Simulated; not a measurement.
# Rb2Te2Pd2, a composed functional: a self-consistent calculation at fixed positions

Program: an electronic-structure code (development build), plane waves with its own PAW datasets. The cell is a known structure type with other elements put in, then strained and with its atoms displaced. It was generated, and needn't be a real material.

## Input

Lengths are in Å, energies in eV and positions fractional. Keys for the starting density, mixing and convergence are left out.

```yaml
crystal:
  lattice:
    - [4.534854, 0.096458, -0.006213]
    - [-2.183892, 3.798665, 0.057797]
    - [-0.013772, 0.139981, 10.168133]
  atoms:
    - { symbol: Rb, position: [0.008196, 0.992225, 0.998023] }
    - { symbol: Rb, position: [0.997829, 0.008938, 0.500532] }
    - { symbol: Te, position: [0.325574, 0.662996, 0.746451] }
    - { symbol: Te, position: [0.656249, 0.335199, 0.245825] }
    - { symbol: Pd, position: [0.329594, 0.670033, 0.253025] }
    - { symbol: Pd, position: [0.654173, 0.327667, 0.745876] }
kpoints:
  mp_grid: { grid: [5, 5, 2], shift: [0.5, 0.0, 0.0] }
magnetization:
  spin_polarized: false
scf:
  occupations: { method: cold, width: 0.0189 }
  lower_state_search: "off"
hamiltonian:
  pseudopotentials: { kind: paw }
  xc: { exchange: { slater: 0.59, b88: 0.41 }, correlation: vwn5 }
basis:
  ecutwfc: 420
```

## Result

- Free energy: -34169.3965 eV per cell, -5694.8994 eV per atom (its zero depends on the PAW datasets)
- Energy extrapolated to zero smearing: -34169.3965 eV per cell
- Valence electrons: 86
- k-points at the start of the run: 26
- Spin: not polarised

Electrons near each atom are the smooth valence density's integral over a sphere (radii in Å: Rb 1.40, Te 1.40, Pd 1.40). The spheres may overlap, only waves up to 11 Å⁻¹ are summed, and the values aren't ionic charges.

| Atom | Electrons |
|---|---|
| Rb 1 | 7.49 |
| Rb 2 | 7.49 |
| Te 3 | 14.28 |
| Te 4 | 14.28 |
| Pd 5 | 17.37 |
| Pd 6 | 17.37 |

Long-wave Fourier components of the smooth valence density, as its integral over the cell times exp(-iG·r), in electrons:

| h k l | d, Å | Re | Im |
|---|---|---|---|
| 0 0 1 | 10.165 | -0.72 | 0.13 |
| 0 0 2 | 5.082 | -43.5 | -1.35 |
| 1 0 0 | 3.979 | -15.2 | -1.63 |
| 0 1 0 | 3.843 | -13.9 | -0.20 |
| 1 -1 0 | 3.832 | -13.7 | -1.32 |
| 1 0 1 | 3.720 | -3.54 | 0.06 |
| 1 0 -1 | 3.691 | 4.06 | 0.06 |
| 0 1 1 | 3.629 | 4.92 | 0.31 |
| 1 -1 -1 | 3.606 | -3.55 | -1.35 |
| 1 -1 1 | 3.566 | 4.12 | -1.13 |
| 0 1 -1 | 3.562 | -4.40 | 0.02 |
| 0 0 3 | 3.388 | 1.58 | 0.23 |
| 1 0 2 | 3.151 | 32.4 | 1.76 |
| 1 0 -2 | 3.116 | 30.2 | 0.35 |

This state isn't known to be the ground state.
